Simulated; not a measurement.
# Cl4Se4, B3LYP5: a self-consistent calculation at fixed positions

Program: an electronic-structure code (development build), plane waves with its own PAW datasets. The cell is a known structure type with other elements put in, then strained and with its atoms displaced. It was generated, and needn't be a real material.

## Input

Lengths are in Å, energies in eV and positions fractional. Keys for the starting density, mixing and convergence are left out.

```yaml
crystal:
  lattice:
    - [-14.110957, -0.115607, 0.170207]
    - [-0.059822, -3.2586, 2.629407]
    - [-0.004406, 3.227146, 2.589451]
  atoms:
    - { symbol: Cl, position: [0.825162, 0.983128, 0.076366] }
    - { symbol: Cl, position: [0.168932, 0.066186, 0.934883] }
    - { symbol: Cl, position: [0.665747, 0.472057, 0.547488] }
    - { symbol: Cl, position: [0.339568, 0.515078, 0.449091] }
    - { symbol: Se, position: [0.976196, 0.144739, 0.462398] }
    - { symbol: Se, position: [0.057717, 0.517954, 0.236649] }
    - { symbol: Se, position: [0.542522, 0.724727, 0.908501] }
    - { symbol: Se, position: [0.455479, 0.884807, 0.635992] }
kpoints:
  mp_grid: { grid: [1, 3, 3], shift: [0, 0, 0] }
magnetization:
  spin_polarized: false
scf:
  occupations: { method: fermi_dirac }
hamiltonian:
  pseudopotentials: { kind: paw }
  xc: b3lyp5
basis:
  ecutwfc: 420
```

## Result

The hybrid ran on the mesh above. Its free energy and density were then corrected to a 2×5×5 mesh, by adding the change that a BLYP run showed between the two meshes.

- Free energy: -26232.6362 eV per cell, -3279.0795 eV per atom (its zero depends on the PAW datasets)
- Valence electrons: 92
- k-points at the start of the run: 5
- Spin: not polarised

Electrons near each atom are the smooth valence density's integral over a sphere (radii in Å: Cl 1.28, Se 1.40). The spheres may overlap, only waves up to 11 Å⁻¹ are summed, and the values aren't ionic charges.

| Atom | Electrons |
|---|---|
| Cl 1 | 6.00 |
| Cl 2 | 6.08 |
| Cl 3 | 6.13 |
| Cl 4 | 6.17 |
| Se 5 | 14.72 |
| Se 6 | 14.75 |
| Se 7 | 15.65 |
| Se 8 | 15.69 |

Long-wave Fourier components of the smooth valence density, as the integral over the cell of the density times exp(-iG·r), in electrons:

| h k l | d, Å | Re | Im |
|---|---|---|---|
| 1 0 0 | 14.106 | -0.70 | -3.14 |
| 2 0 0 | 7.053 | 37.1 | -5.11 |
| 3 0 0 | 4.702 | -0.03 | -7.44 |
| 0 1 0 | 4.089 | 2.27 | 10.4 |
| 0 0 1 | 4.042 | -9.26 | 0.56 |
| 1 1 0 | 3.958 | -2.10 | -25.9 |
| 1 -1 0 | 3.897 | -2.11 | 31.2 |
| 1 0 1 | 3.894 | -6.56 | -27.1 |
| 1 0 -1 | 3.877 | -2.52 | 32.3 |
| 2 1 0 | 3.583 | 6.06 | 25.1 |
| 4 0 0 | 3.527 | 13.9 | -4.78 |
| 2 0 1 | 3.520 | -11.8 | -11.4 |
| 2 0 -1 | 3.494 | -5.41 | -15.2 |
| 2 -1 0 | 3.493 | 0.81 | 5.69 |

This state isn't known to be the ground state.
